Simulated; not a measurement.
# Sc3NiC4, PBE: a self-consistent calculation at fixed positions

Program: an electronic-structure code (development build), plane waves with its own PAW datasets. The cell is a known structure type with other elements put in, then strained and with its atoms displaced. It was generated, and needn't be a real material.

## Input

Lengths are in Å, energies in eV and positions fractional. Keys for the starting density, mixing and convergence are left out.

```yaml
crystal:
  lattice:
    - [0.011897, 4.31855, 0.028536]
    - [3.268601, 0.008837, -0.015753]
    - [1.669502, 2.124333, -6.022565]
  atoms:
    - { symbol: Sc, position: [0.490029, 0.999777, 0.004077] }
    - { symbol: Sc, position: [0.18865, 0.196109, 0.615188] }
    - { symbol: Sc, position: [0.815236, 0.807318, 0.382217] }
    - { symbol: Ni, position: [0.004513, 0.496879, 0.000389] }
    - { symbol: C, position: [0.533687, 0.361709, 0.259419] }
    - { symbol: C, position: [0.21273, 0.358972, 0.258807] }
    - { symbol: C, position: [0.465032, 0.629528, 0.742641] }
    - { symbol: C, position: [0.791982, 0.62938, 0.73917] }
kpoints:
  mp_grid: { grid: [5, 6, 3], shift: [0.0, 0.0, 0.5] }
magnetization:
  spin_polarized: false
scf:
  occupations: { method: gaussian, width: 0.1444 }
  lower_state_search: "off"
hamiltonian:
  pseudopotentials: { kind: paw }
  xc: pbe
basis:
  ecutwfc: 420
```

## Result

- Free energy: -13253.9608 eV per cell, -1656.7451 eV per atom (its zero depends on the PAW datasets)
- Energy extrapolated to zero smearing: -13253.9388 eV per cell
- Valence electrons: 67
- k-points at the start of the run: 46
- Spin: not polarised

Electrons near each atom are the smooth valence density's integral over a sphere (radii in Å: Sc 1.40, Ni 1.38, C 1.06). The spheres may overlap, only waves up to 11 Å⁻¹ are summed, and the values aren't ionic charges.

| Atom | Electrons |
|---|---|
| Sc 1 | 10.09 |
| Sc 2 | 10.05 |
| Sc 3 | 10.05 |
| Ni 4 | 18.07 |
| C 5 | 4.25 |
| C 6 | 4.28 |
| C 7 | 4.22 |
| C 8 | 4.21 |

Long-wave Fourier components of the smooth valence density, as its integral over the cell times exp(-iG·r), in electrons:

| h k l | d, Å | Re | Im |
|---|---|---|---|
| 0 0 1 | 6.028 | 11.3 | -0.40 |
| 1 0 0 | 4.082 | 9.23 | -1.06 |
| 1 0 1 | 4.048 | 8.36 | -0.74 |
| 0 1 1 | 3.162 | -9.34 | -0.65 |
| 0 1 0 | 3.147 | -9.25 | -0.54 |
| 0 0 2 | 3.014 | 11.9 | -0.38 |
| 1 0 -1 | 2.961 | -0.53 | -0.79 |
| 1 0 2 | 2.923 | 0.02 | -0.60 |
| 1 1 1 | 2.613 | -2.73 | -0.12 |
| 1 -1 0 | 2.599 | -2.72 | 0.09 |
| 0 1 2 | 2.548 | -10.8 | -0.31 |
| 0 1 -1 | 2.524 | -10.3 | 0.25 |
| 1 -1 -1 | 2.401 | -24.5 | 0.32 |
| 1 1 0 | 2.398 | -24.9 | -0.02 |

This state isn't known to be the ground state.
